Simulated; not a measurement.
# Pb2Cd2Li4B2Y, r2SCAN: a self-consistent calculation at fixed positions

Program: an electronic-structure code (development build), plane waves with its own PAW datasets. The cell is a stack of two films. It was generated, and needn't be a real material.

## Input

Lengths are in Å, energies in eV and positions fractional. Keys for the starting density, mixing and convergence are left out.

```yaml
crystal:
  lattice:
    - [4.281414, 0.030754, -0.153096]
    - [2.114071, -3.440816, -0.109785]
    - [-0.534606, 0.134019, 14.183737]
  atoms:
    - { symbol: Pb, position: [0.10714, 0.605527, 0.328536] }
    - { symbol: Pb, position: [0.453314, 0.92737, 0.70893] }
    - { symbol: Cd, position: [0.452854, 0.920941, 0.146341] }
    - { symbol: Cd, position: [0.783849, 0.26092, 0.519652] }
    - { symbol: Li, position: [0.77192, 0.264646, 0.235032] }
    - { symbol: Li, position: [0.109798, 0.60787, 0.618991] }
    - { symbol: Li, position: [0.116421, 0.614388, 0.048787] }
    - { symbol: Li, position: [0.461217, 0.928188, 0.422891] }
    - { symbol: B, position: [0.823317, 0.015571, 0.825971] }
    - { symbol: B, position: [0.148174, 0.336889, 0.822962] }
    - { symbol: "Y", position: [0.493045, 0.671809, 0.921578] }
kpoints:
  mp_grid: { grid: [5, 5, 2], shift: [0.5, 0.0, 0.0] }
magnetization:
  spin_polarized: false
scf:
  occupations: { method: fermi_dirac }
  lower_state_search: "off"
hamiltonian:
  pseudopotentials: { kind: paw }
  xc: r2scan
basis:
  ecutwfc: 500
```

## Result

- Free energy: -45367.9739 eV per cell, -4124.3613 eV per atom (its zero depends on the PAW datasets)
- Energy extrapolated to zero smearing: -45367.9007 eV per cell
- Valence electrons: 97
- k-points at the start of the run: 26
- Spin: not polarised

Electrons near each atom are the smooth valence density's integral over a sphere (radii in Å: Pb 1.40, Cd 1.40, Li 1.40, B 1.15, Y 1.40). The spheres may overlap, only waves up to 11 Å⁻¹ are summed, and the values aren't ionic charges.

| Atom | Electrons |
|---|---|
| Pb 1 | 12.11 |
| Pb 2 | 12.30 |
| Cd 3 | 18.77 |
| Cd 4 | 18.74 |
| Li 5 | 2.88 |
| Li 6 | 2.82 |
| Li 7 | 2.71 |
| Li 8 | 2.82 |
| B 9 | 2.44 |
| B 10 | 2.51 |
| Y 11 | 8.89 |

Long-wave Fourier components of the smooth valence density, as its integral over the cell times exp(-iG·r), in electrons:

| h k l | d, Å | Re | Im |
|---|---|---|---|
| 0 0 1 | 14.153 | -7.19 | -4.99 |
| 0 0 2 | 7.077 | -1.22 | -8.56 |
| 0 0 3 | 4.718 | -14.9 | 0.09 |
| 1 0 0 | 3.660 | -16.0 | 0.94 |
| 1 1 0 | 3.608 | -2.46 | -14.2 |
| 1 0 -1 | 3.590 | -10.2 | -11.1 |
| 1 1 -1 | 3.559 | -18.8 | -12.4 |
| 0 0 4 | 3.538 | -2.46 | 2.90 |
| 1 0 1 | 3.499 | -20.7 | -16.1 |
| 0 1 0 | 3.455 | 9.39 | 6.51 |
| 1 1 1 | 3.437 | -8.91 | -2.24 |
| 0 1 -1 | 3.372 | 0.84 | 17.3 |
| 0 1 1 | 3.341 | 11.1 | 19.2 |
| 1 0 -2 | 3.323 | 4.31 | 1.75 |

This state isn't known to be the ground state.
